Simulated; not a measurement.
# Sn2LaNi2, PBE: a self-consistent calculation at fixed positions

Program: an electronic-structure code (development build), plane waves with its own PAW datasets. The cell is strained, with displaced atoms. It was generated, and needn't be a real material.

## Input

Lengths are in Å, energies in eV and positions fractional. Keys for the starting density, mixing and convergence are left out.

```yaml
crystal:
  lattice:
    - [0.014093, 4.49584, 0.014661]
    - [4.410008, 0.014093, 0.008317]
    - [2.202552, 2.238221, -4.998744]
  atoms:
    - { symbol: Sn, position: [0.38645, 0.299312, 0.274022] }
    - { symbol: Sn, position: [0.664775, 0.613992, 0.7271] }
    - { symbol: La, position: [0.046346, 0.966607, 0.013347] }
    - { symbol: Ni, position: [0.735114, 0.257363, 0.534038], spin: 2, spin_axis: [0.24304, -0.8902, 0.38532] }
    - { symbol: Ni, position: [0.24356, 0.747243, 0.508731], spin: 2, spin_axis: [0.69251, 0.71142, 0.1196] }
kpoints:
  mp_grid: { grid: [5, 5, 4], shift: [0.0, 0.0, 0.5] }
magnetization:
  noncollinear: true
  spin_orbit: false
scf:
  occupations: { method: fermi_dirac }
hamiltonian:
  pseudopotentials: { kind: paw }
  xc: pbe
basis:
  ecutwfc: 420
```

## Result

- Free energy: -29979.4901 eV per cell, -5995.8980 eV per atom (its zero depends on the PAW datasets)
- Energy extrapolated to zero smearing: -29979.4333 eV per cell
- Valence electrons: 75
- k-points at the start of the run: 50
- Spin: spinor wavefunctions, with every site's spin moment under 0.01 μB

Electrons near each atom are the smooth valence density's integral over a sphere (radii in Å: Sn 1.40, La 1.40, Ni 1.38). The spheres may overlap, only waves up to 11 Å⁻¹ are summed, and the values aren't ionic charges.

| Atom | Electrons |
|---|---|
| Sn 1 | 12.59 |
| Sn 2 | 12.69 |
| La 3 | 8.20 |
| Ni 4 | 17.87 |
| Ni 5 | 17.90 |

Long-wave Fourier components of the smooth valence density, as its integral over the cell times exp(-iG·r), in electrons:

| h k l | d, Å | Re | Im |
|---|---|---|---|
| 0 0 1 | 5.010 | -27.9 | 3.72 |
| 1 0 0 | 4.112 | -7.90 | 0.26 |
| 1 0 1 | 4.092 | -9.34 | 0.07 |
| 0 1 0 | 4.042 | -5.79 | -1.72 |
| 0 1 1 | 4.031 | -5.18 | -3.75 |
| 1 1 1 | 3.158 | -6.81 | 3.41 |
| 1 -1 0 | 3.138 | -8.77 | -11.5 |
| 1 0 -1 | 2.690 | 18.3 | -2.09 |
| 1 1 0 | 2.680 | 24.6 | 0.59 |
| 1 0 2 | 2.673 | 18.3 | -4.14 |
| 0 1 -1 | 2.667 | 14.6 | 4.39 |
| 1 1 2 | 2.663 | 27.7 | -6.22 |
| 1 -1 -1 | 2.662 | 27.2 | 4.45 |
| 0 1 2 | 2.658 | 9.25 | 4.45 |

This state isn't known to be the ground state.
